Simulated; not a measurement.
# NCH5, r2SCAN: a self-consistent calculation at fixed positions

Program: an electronic-structure code (development build), plane waves with its own PAW datasets. The system is an isolated atom, molecule or cluster in a periodic box.

## Input

Lengths are in Å, energies in eV and positions fractional. Keys for the starting density, mixing and convergence are left out.

```yaml
crystal:
  lattice:
    - [13.171884, 0.0, 0.0]
    - [0.0, 12.676175, 0.0]
    - [0.0, 0.0, 12.479696]
  atoms:
    - { symbol: "N", position: [0.45927053, 0.481118516, 0.576899898] }
    - { symbol: C, position: [0.519775404, 0.509004223, 0.482831722] }
    - { symbol: H, position: [0.400086116, 0.538098204, 0.577723033] }
    - { symbol: H, position: [0.414968718, 0.415731731, 0.553553761] }
    - { symbol: H, position: [0.518770655, 0.584268269, 0.467251526] }
    - { symbol: H, position: [0.599913884, 0.489592198, 0.510086743] }
    - { symbol: H, position: [0.505698223, 0.458769056, 0.422276967] }
kpoints:
  mp_grid: { grid: [1, 1, 1], shift: [0.0, 0.0, 0.0] }
magnetization:
  spin_polarized: false
scf:
  occupations: { method: fixed }
  lower_state_search: "off"
hamiltonian:
  pseudopotentials: { kind: paw }
  xc: r2scan
basis:
  ecutwfc: 500
```

## Result

- Free energy: -716.5233 eV per cell, -102.3605 eV per atom (its zero depends on the PAW datasets)
- Valence electrons: 14
- k-points at the start of the run: 1
- Spin: not polarised

Electrons near each atom are the smooth valence density's integral over a sphere (radii in Å: N 1.02, C 1.06, H 0.66). The spheres may overlap, only waves up to 11 Å⁻¹ are summed, and the values aren't ionic charges.

| Atom | Electrons |
|---|---|
| N 1 | 5.39 |
| C 2 | 4.90 |
| H 3 | 0.90 |
| H 4 | 0.91 |
| H 5 | 1.05 |
| H 6 | 0.84 |
| H 7 | 1.00 |

Long-wave Fourier components of the smooth valence density, as its integral over the cell times exp(-iG·r), in electrons:

| h k l | d, Å | Re | Im |
|---|---|---|---|
| 1 0 0 | 13.172 | -13.0 | -1.02 |
| 0 1 0 | 12.676 | -13.3 | -0.46 |
| 0 0 1 | 12.480 | -12.7 | 2.15 |
| 1 1 0 | 9.134 | 12.1 | 1.35 |
| 1 -1 0 | 9.134 | 12.6 | 0.54 |
| 1 0 1 | 9.059 | 12.8 | -1.13 |
| 1 0 -1 | 9.059 | 10.7 | 2.69 |
| 0 1 1 | 8.893 | 12.4 | -1.71 |
| 0 1 -1 | 8.893 | 11.7 | 2.42 |
| 1 1 1 | 7.370 | -12.2 | 0.75 |
| 1 1 -1 | 7.370 | -9.63 | -2.78 |
| 1 -1 1 | 7.370 | -12.1 | 1.51 |
| 1 -1 -1 | 7.370 | -10.8 | -2.33 |
| 2 0 0 | 6.586 | 10.4 | 1.77 |

This state isn't known to be the ground state.
